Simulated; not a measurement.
# LuBr3, PBE: a self-consistent calculation at fixed positions

Program: an electronic-structure code (development build), plane waves with its own PAW datasets. The system is an isolated atom, molecule or cluster in a periodic box.

## Input

Lengths are in Å, energies in eV and positions fractional. Keys for the starting density, mixing and convergence are left out.

```yaml
crystal:
  lattice:
    - [11.808651, 0.0, 0.0]
    - [0.0, 14.261194, 0.0]
    - [0.0, 0.0, 14.516312]
  atoms:
    - { symbol: Lu, position: [0.588288386, 0.491943059, 0.469330654] }
    - { symbol: Br, position: [0.581618951, 0.408253792, 0.665083074] }
    - { symbol: Br, position: [0.411711614, 0.659091756, 0.468827477] }
    - { symbol: Br, position: [0.48946077, 0.340908244, 0.334916926] }
kpoints:
  mp_grid: { grid: [1, 1, 1], shift: [0.0, 0.0, 0.0] }
magnetization:
  spin_polarized: false
scf:
  occupations: { method: fermi_dirac, width: 0.0835 }
  lower_state_search: "off"
hamiltonian:
  pseudopotentials: { kind: paw }
  xc: pbe
basis:
  ecutwfc: 420
```

## Result

- Free energy: -23083.9027 eV per cell, -5770.9757 eV per atom (its zero depends on the PAW datasets)
- Energy extrapolated to zero smearing: -23083.9025 eV per cell
- Valence electrons: 46
- k-points at the start of the run: 1
- Spin: not polarised

Electrons near each atom are the smooth valence density's integral over a sphere (radii in Å: Lu 1.40, Br 1.40). The spheres may overlap, only waves up to 11 Å⁻¹ are summed, and the values aren't ionic charges.

| Atom | Electrons |
|---|---|
| Lu 1 | 22.42 |
| Br 2 | 5.93 |
| Br 3 | 5.92 |
| Br 4 | 5.92 |

Long-wave Fourier components of the smooth valence density, as its integral over the cell times exp(-iG·r), in electrons:

| h k l | d, Å | Re | Im |
|---|---|---|---|
| 0 0 1 | 14.516 | -37.2 | -5.85 |
| 0 1 0 | 14.261 | -37.0 | -5.03 |
| 1 0 0 | 11.809 | -38.7 | 11.5 |
| 0 1 1 | 10.173 | 30.2 | 3.83 |
| 0 1 -1 | 10.173 | 31.9 | -2.96 |
| 1 0 1 | 9.161 | 29.6 | -4.23 |
| 1 0 -1 | 9.161 | 32.7 | -15.4 |
| 1 1 0 | 9.095 | 36.0 | -7.63 |
| 1 -1 0 | 9.095 | 26.0 | -17.4 |
| 1 1 1 | 7.707 | -28.0 | 7.99 |
| 1 1 -1 | 7.707 | -31.8 | 12.4 |
| 1 -1 1 | 7.707 | -22.5 | 7.44 |
| 1 -1 -1 | 7.707 | -21.1 | 16.0 |
| 0 0 2 | 7.258 | 20.5 | 10.6 |

This state isn't known to be the ground state.
